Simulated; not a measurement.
# Be2Rb2F8Pb, r2SCAN: a self-consistent calculation at fixed positions

Program: an electronic-structure code (development build), plane waves with its own PAW datasets. The cell is disordered. It was generated, and needn't be a real material.

## Input

Lengths are in Å, energies in eV and positions fractional. Keys for the starting density, mixing and convergence are left out.

```yaml
crystal:
  lattice:
    - [5.754145, 0.664886, 0.085249]
    - [0.558924, 5.214, 0.09699]
    - [1.104595, 1.363296, 6.619858]
  atoms:
    - { symbol: Be, position: [0.394935, 0.899253, 0.749755] }
    - { symbol: Be, position: [0.991118, 0.760734, 0.399676] }
    - { symbol: Rb, position: [0.628359, 0.390109, 0.57413] }
    - { symbol: Rb, position: [0.308627, 0.142656, 0.131604] }
    - { symbol: F, position: [0.994556, 0.621081, 0.153486] }
    - { symbol: F, position: [0.314984, 0.589394, 0.288196] }
    - { symbol: Pb, position: [0.682751, 0.602143, 0.990716] }
    - { symbol: F, position: [0.241269, 0.826874, 0.531865] }
    - { symbol: F, position: [0.126076, 0.485129, 0.646497] }
    - { symbol: F, position: [0.070016, 0.187581, 0.799799] }
    - { symbol: F, position: [0.809746, 0.200628, 0.195996] }
    - { symbol: F, position: [0.777642, 0.893643, 0.171375] }
    - { symbol: F, position: [0.126875, 0.226752, 0.530046] }
kpoints:
  mp_grid: { grid: [3, 4, 3], shift: [0.5, 0.0, 0.5] }
magnetization:
  spin_polarized: false
scf:
  occupations: { method: gaussian, width: 0.0147 }
  lower_state_search: "off"
hamiltonian:
  pseudopotentials: { kind: paw }
  xc: r2scan
total_charge: -1
basis:
  ecutwfc: 500
```

## Result

- Free energy: -25122.3574 eV per cell, -1932.4890 eV per atom (its zero depends on the PAW datasets)
- Energy extrapolated to zero smearing: -25122.3560 eV per cell
- Valence electrons: 93
- k-points at the start of the run: 19
- Spin: not polarised

Electrons near each atom are the smooth valence density's integral over a sphere (radii in Å: Be 1.31, Rb 1.40, F 0.96, Pb 1.40). The spheres may overlap, only waves up to 11 Å⁻¹ are summed, and the values aren't ionic charges.

| Atom | Electrons |
|---|---|
| Be 1 | 1.42 |
| Be 2 | 1.39 |
| Rb 3 | 7.52 |
| Rb 4 | 7.54 |
| F 5 | 6.80 |
| F 6 | 6.74 |
| Pb 7 | 11.94 |
| F 8 | 6.72 |
| F 9 | 6.69 |
| F 10 | 6.74 |
| F 11 | 6.75 |
| F 12 | 6.80 |
| F 13 | 6.73 |

Long-wave Fourier components of the smooth valence density, as its integral over the cell times exp(-iG·r), in electrons:

| h k l | d, Å | Re | Im |
|---|---|---|---|
| 0 0 1 | 6.581 | 1.68 | -10.8 |
| 1 0 0 | 5.583 | 11.4 | -4.01 |
| 0 1 0 | 5.014 | -11.6 | -2.74 |
| 1 0 1 | 4.623 | 4.97 | 22.7 |
| 0 1 1 | 4.435 | 9.45 | 2.79 |
| 1 1 0 | 4.124 | -1.56 | -9.07 |
| 1 1 1 | 4.033 | 3.21 | -5.39 |
| 1 0 -1 | 3.967 | -9.89 | 17.5 |
| 0 1 -1 | 3.655 | -7.09 | 8.67 |
| 1 -1 0 | 3.432 | 4.64 | 4.88 |
| 0 0 2 | 3.290 | -0.34 | -24.5 |
| 1 1 -1 | 3.127 | -24.8 | 0.45 |
| 1 -1 -1 | 3.095 | 9.16 | -8.77 |
| 1 0 2 | 3.047 | -5.32 | -6.13 |

This state isn't known to be the ground state.
